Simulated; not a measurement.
# O4Al2Ca4, a composed functional: a self-consistent calculation at fixed positions

Program: an electronic-structure code (development build), plane waves with its own PAW datasets. The cell is a known structure type with other elements put in, at an estimated volume. It was generated, and needn't be a real material.

## Input

Lengths are in Å, energies in eV and positions fractional. Keys for the starting density, mixing and convergence are left out.

```yaml
crystal:
  lattice:
    - [0.0, 5.54164, 0.0]
    - [4.812864, -2.77082, 0.0]
    - [1.61531, 0.0, -7.262212]
  atoms:
    - { symbol: O, position: [0.25821, 0.2537, 0.99652] }
    - { symbol: O, position: [0.00451, 0.7463, 0.50348] }
    - { symbol: O, position: [0.74179, 0.7463, 0.00348] }
    - { symbol: O, position: [0.99549, 0.2537, 0.49652] }
    - { symbol: Al, position: [0.11899, 0.0, 0.75] }
    - { symbol: Al, position: [0.88101, 0.0, 0.25] }
    - { symbol: Ca, position: [0.48, 0.6998, 0.64933] }
    - { symbol: Ca, position: [0.7802, 0.3002, 0.85067] }
    - { symbol: Ca, position: [0.52, 0.3002, 0.35067] }
    - { symbol: Ca, position: [0.2198, 0.6998, 0.14933] }
kpoints:
  mp_grid: { grid: [4, 4, 3], shift: [0.0, 0.5, 0.0] }
magnetization:
  spin_polarized: false
scf:
  occupations: { method: fermi_dirac }
  lower_state_search: "off"
hamiltonian:
  pseudopotentials: { kind: paw }
  xc: { exchange: slater, correlation: lyp }
basis:
  ecutwfc: 420
```

## Result

- Free energy: -10204.1380 eV per cell, -1020.4138 eV per atom (its zero depends on the PAW datasets)
- Energy extrapolated to zero smearing: -10204.0532 eV per cell
- Valence electrons: 70
- k-points at the start of the run: 16
- Spin: not polarised

Electrons near each atom are the smooth valence density's integral over a sphere (radii in Å: O 0.95, Al 1.40, Ca 1.40). The spheres may overlap, only waves up to 11 Å⁻¹ are summed, and the values aren't ionic charges.

| Atom | Electrons |
|---|---|
| O 1 | 5.38 |
| O 2 | 5.38 |
| O 3 | 5.38 |
| O 4 | 5.38 |
| Al 5 | 1.78 |
| Al 6 | 1.78 |
| Ca 7 | 8.36 |
| Ca 8 | 8.36 |
| Ca 9 | 8.36 |
| Ca 10 | 8.36 |

Long-wave Fourier components of the smooth valence density, as its integral over the cell times exp(-iG·r), in electrons:

| h k l | d, Å | Re | Im |
|---|---|---|---|
| 1 0 0 | 4.773 | 0.36 | 0.00 |
| 1 -1 0 | 4.773 | 0.36 | 0.00 |
| 0 1 0 | 4.698 | -6.79 | 0.00 |
| 1 0 1 | 4.207 | -8.89 | 0.00 |
| 1 -1 -1 | 4.207 | 8.89 | 0.00 |
| 1 -1 1 | 3.801 | -5.88 | 0.00 |
| 1 0 -1 | 3.801 | 5.88 | 0.00 |
| 0 0 2 | 3.631 | 10.5 | 0.00 |
| 0 1 2 | 3.233 | 22.5 | 0.00 |
| 1 0 2 | 3.057 | -0.74 | 0.00 |
| 1 -1 -2 | 3.057 | -0.74 | 0.00 |
| 2 -1 0 | 2.771 | -2.91 | 0.00 |
| 1 -1 2 | 2.748 | 20.8 | 0.00 |
| 1 0 -2 | 2.748 | 20.8 | 0.00 |

This state isn't known to be the ground state.
